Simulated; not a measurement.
# VAgCu4Se8K2, r2SCAN: a self-consistent calculation at fixed positions

Program: an electronic-structure code (development build), plane waves with its own PAW datasets. The cell is a crystal's, with a point defect. It was generated, and needn't be a real material.

## Input

Lengths are in Å, energies in eV and positions fractional. Keys for the starting density, mixing and convergence are left out.

```yaml
crystal:
  lattice:
    - [-7.337099, -0.052092, -0.055635]
    - [0.040846, 0.00268, 5.520222]
    - [0.083933, 9.273248, 2.764562]
  atoms:
    - { symbol: V, position: [0.748755, 0.862013, 0.779866] }
    - { symbol: Ag, position: [0.254608, 0.639397, 0.218974] }
    - { symbol: Cu, position: [0.752903, 0.362513, 0.778602] }
    - { symbol: Cu, position: [0.253539, 0.146574, 0.217613] }
    - { symbol: Cu, position: [0.500096, 0.735439, 0.998632] }
    - { symbol: Cu, position: [0.002115, 0.724874, 0.003516] }
    - { symbol: Se, position: [0.750021, 0.99844, 0.993357] }
    - { symbol: Se, position: [0.244752, 0.994707, 0.011053] }
    - { symbol: Se, position: [0.496293, 0.624244, 0.776589] }
    - { symbol: Se, position: [0.492926, 0.403629, 0.225465] }
    - { symbol: Se, position: [0.00518, 0.618621, 0.778604] }
    - { symbol: Se, position: [0.000464, 0.395064, 0.227798] }
    - { symbol: Se, position: [0.744876, 0.196293, 0.579995] }
    - { symbol: Se, position: [0.249162, 0.770642, 0.426997] }
    - { symbol: K, position: [0.748249, 0.802476, 0.368707] }
    - { symbol: K, position: [0.248793, 0.177459, 0.628421] }
kpoints:
  mp_grid: { grid: [3, 4, 2], shift: [0.0, 0.0, 0.5] }
magnetization:
  spin_polarized: false
scf:
  occupations: { method: fermi_dirac }
  lower_state_search: "off"
hamiltonian:
  pseudopotentials: { kind: paw }
  xc: r2scan
basis:
  ecutwfc: 500
```

## Result

- Free energy: -83962.3922 eV per cell, -5247.6495 eV per atom (its zero depends on the PAW datasets)
- Energy extrapolated to zero smearing: -83962.2272 eV per cell
- Valence electrons: 254
- k-points at the start of the run: 12
- Spin: not polarised

Electrons near each atom are the smooth valence density's integral over a sphere (radii in Å: V 1.40, Ag 1.40, Cu 1.40, Se 1.40, K 1.40). The spheres may overlap, only waves up to 11 Å⁻¹ are summed, and the values aren't ionic charges.

| Atom | Electrons |
|---|---|
| V 1 | 12.59 |
| Ag 2 | 18.82 |
| Cu 3 | 18.81 |
| Cu 4 | 18.83 |
| Cu 5 | 18.78 |
| Cu 6 | 18.81 |
| Se 7 | 15.22 |
| Se 8 | 15.26 |
| Se 9 | 15.21 |
| Se 10 | 15.37 |
| Se 11 | 15.19 |
| Se 12 | 15.22 |
| Se 13 | 15.16 |
| Se 14 | 15.11 |
| K 15 | 7.79 |
| K 16 | 7.79 |

Long-wave Fourier components of the smooth valence density, as its integral over the cell times exp(-iG·r), in electrons:

| h k l | d, Å | Re | Im |
|---|---|---|---|
| 0 0 1 | 9.271 | 51.3 | -5.92 |
| 1 0 0 | 7.336 | -0.59 | -7.46 |
| 1 0 -1 | 5.792 | 66.5 | -1.84 |
| 1 0 1 | 5.714 | -64.9 | -1.28 |
| 0 1 1 | 5.292 | -2.73 | 33.6 |
| 0 1 0 | 5.289 | -11.4 | 32.7 |
| 0 0 2 | 4.636 | -31.4 | -3.34 |
| 1 -1 -1 | 4.329 | 10.1 | 6.43 |
| 1 -1 0 | 4.312 | -18.4 | -0.37 |
| 1 1 0 | 4.269 | 16.6 | -2.43 |
| 1 1 1 | 4.255 | -10.5 | 3.63 |
| 0 1 2 | 4.119 | 24.4 | 31.9 |
| 0 1 -1 | 4.115 | 15.2 | 32.0 |
| 1 0 -2 | 3.944 | 16.2 | 3.86 |

This state isn't known to be the ground state.
